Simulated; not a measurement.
# Er4Nb2, a composed functional: a self-consistent calculation at fixed positions

Program: an electronic-structure code (development build), plane waves with its own PAW datasets. The cell is a known structure type with other elements put in, at an estimated volume. It was generated, and needn't be a real material.

## Input

Lengths are in Å, energies in eV and positions fractional. Keys for the starting density, mixing and convergence are left out.

```yaml
crystal:
  lattice:
    - [2.444009, 4.233148, 0.0]
    - [-2.444009, 4.233148, 0.0]
    - [0.0, 0.0, 6.133767]
  atoms:
    - { symbol: Er, position: [0.0, 0.0, 0.0] }
    - { symbol: Er, position: [0.0, 0.0, 0.5] }
    - { symbol: Er, position: [0.3333, 0.3334, 0.75] }
    - { symbol: Er, position: [0.6666, 0.6667, 0.25] }
    - { symbol: Nb, position: [0.3333, 0.3334, 0.25] }
    - { symbol: Nb, position: [0.6666, 0.6667, 0.75] }
kpoints:
  mp_grid: { grid: [4, 4, 3], shift: [0.0, 0.0, 0.5] }
magnetization:
  spin_polarized: false
scf:
  occupations: { method: fermi_dirac }
hamiltonian:
  pseudopotentials: { kind: paw }
  xc: { exchange: r2scan, correlation: pbe }
basis:
  ecutwfc: 500
```

## Result

- Free energy: -57501.1008 eV per cell, -9583.5168 eV per atom (its zero depends on the PAW datasets)
- Energy extrapolated to zero smearing: -57500.4938 eV per cell
- Valence electrons: 114
- k-points at the start of the run: 26 (the crystal's symmetry wasn't imposed)
- Spin: not polarised

Electrons near each atom are the smooth valence density's integral over a sphere (radii in Å: Er 1.40, Nb 1.40). The spheres may overlap, only waves up to 11 Å⁻¹ are summed, and the values aren't ionic charges.

| Atom | Electrons |
|---|---|
| Er 1 | 20.21 |
| Er 2 | 20.21 |
| Er 3 | 20.34 |
| Er 4 | 20.34 |
| Nb 5 | 11.42 |
| Nb 6 | 11.42 |

Long-wave Fourier components of the smooth valence density, as its integral over the cell times exp(-iG·r), in electrons:

| h k l | d, Å | Re | Im |
|---|---|---|---|
| 1 1 0 | 4.233 | 8.22 | 0.00 |
| 0 1 0 | 4.233 | 8.21 | 0.01 |
| 1 0 0 | 4.233 | 8.21 | -0.01 |
| 1 1 1 | 3.484 | -13.8 | 0.00 |
| 1 1 -1 | 3.484 | 13.8 | 0.00 |
| 0 1 1 | 3.484 | 13.8 | 0.00 |
| 0 1 -1 | 3.484 | -13.8 | 0.00 |
| 1 0 1 | 3.484 | 13.8 | 0.00 |
| 1 0 -1 | 3.484 | -13.8 | 0.00 |
| 0 0 2 | 3.067 | -13.9 | 0.00 |
| 1 1 2 | 2.484 | 43.1 | 0.00 |
| 1 1 -2 | 2.484 | 43.1 | 0.00 |
| 0 1 2 | 2.484 | 43.1 | -0.01 |
| 0 1 -2 | 2.484 | 43.1 | -0.01 |

This state isn't known to be the ground state.
